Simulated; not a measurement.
# In3TmSi4Ce2Mn2, r2SCAN: a self-consistent calculation at fixed positions

Program: an electronic-structure code (development build), plane waves with its own PAW datasets. The cell is a stack of two films. It was generated, and needn't be a real material.

## Input

Lengths are in Å, energies in eV and positions fractional. Keys for the starting density, mixing and convergence are left out.

```yaml
crystal:
  lattice:
    - [4.31385, -0.041388, 0.01429]
    - [0.041758, -4.278115, -0.003536]
    - [0.044874, 0.011006, 13.25072]
  atoms:
    - { symbol: In, position: [0.692998, 0.357739, 0.289301] }
    - { symbol: In, position: [0.205907, 0.342325, 0.097852] }
    - { symbol: In, position: [0.184879, 0.868878, 0.286957] }
    - { symbol: Tm, position: [0.68869, 0.867104, 0.090624] }
    - { symbol: Si, position: [0.235942, 0.20037, 0.799944] }
    - { symbol: Si, position: [0.731427, 0.241206, 0.703801] }
    - { symbol: Ce, position: [0.248513, 0.709057, 0.635709] }
    - { symbol: Ce, position: [0.751313, 0.693158, 0.859295] }
    - { symbol: Si, position: [0.248169, 0.228311, 0.946301] }
    - { symbol: Si, position: [0.716908, 0.211617, 0.543949] }
    - { symbol: Mn, position: [0.246944, 0.230524, 0.463266] }
    - { symbol: Mn, position: [0.761015, 0.733969, 0.461889] }
kpoints:
  mp_grid: { grid: [4, 4, 2], shift: [0.5, 0.0, 0.5] }
magnetization:
  spin_polarized: false
scf:
  occupations: { method: fermi_dirac }
  lower_state_search: standard
hamiltonian:
  pseudopotentials: { kind: paw }
  xc: r2scan
basis:
  ecutwfc: 500
```

## Result

- Free energy: -53298.2068 eV per cell, -4441.5172 eV per atom (its zero depends on the PAW datasets)
- Energy extrapolated to zero smearing: -53297.8013 eV per cell
- Valence electrons: 132
- k-points at the start of the run: 16
- Spin: not polarised

Electrons near each atom are the smooth valence density's integral over a sphere (radii in Å: In 1.40, Tm 1.40, Si 1.40, Ce 1.40, Mn 1.40). The spheres may overlap, only waves up to 11 Å⁻¹ are summed, and the values aren't ionic charges.

| Atom | Electrons |
|---|---|
| In 1 | 11.47 |
| In 2 | 11.93 |
| In 3 | 11.47 |
| Tm 4 | 20.97 |
| Si 5 | 3.90 |
| Si 6 | 3.75 |
| Ce 7 | 9.34 |
| Ce 8 | 9.41 |
| Si 9 | 4.17 |
| Si 10 | 3.92 |
| Mn 11 | 14.39 |
| Mn 12 | 14.39 |

Long-wave Fourier components of the smooth valence density, as its integral over the cell times exp(-iG·r), in electrons:

| h k l | d, Å | Re | Im |
|---|---|---|---|
| 0 0 1 | 13.251 | -5.67 | -23.8 |
| 0 0 2 | 6.625 | 13.8 | -6.38 |
| 0 0 3 | 4.417 | -12.3 | -21.1 |
| 1 0 0 | 4.313 | -3.19 | 7.92 |
| 0 1 0 | 4.277 | 5.19 | 10.4 |
| 1 0 1 | 4.109 | -0.13 | 11.9 |
| 1 0 -1 | 4.093 | -8.29 | 9.03 |
| 0 1 -1 | 4.073 | 7.87 | 11.2 |
| 0 1 1 | 4.069 | 2.93 | -1.72 |
| 1 0 2 | 3.626 | -3.37 | 7.99 |
| 1 0 -2 | 3.604 | -0.09 | -1.31 |
| 0 1 -2 | 3.596 | -1.72 | 7.47 |
| 0 1 2 | 3.591 | 9.12 | -5.00 |
| 0 0 4 | 3.313 | -2.72 | -14.1 |

This state isn't known to be the ground state.
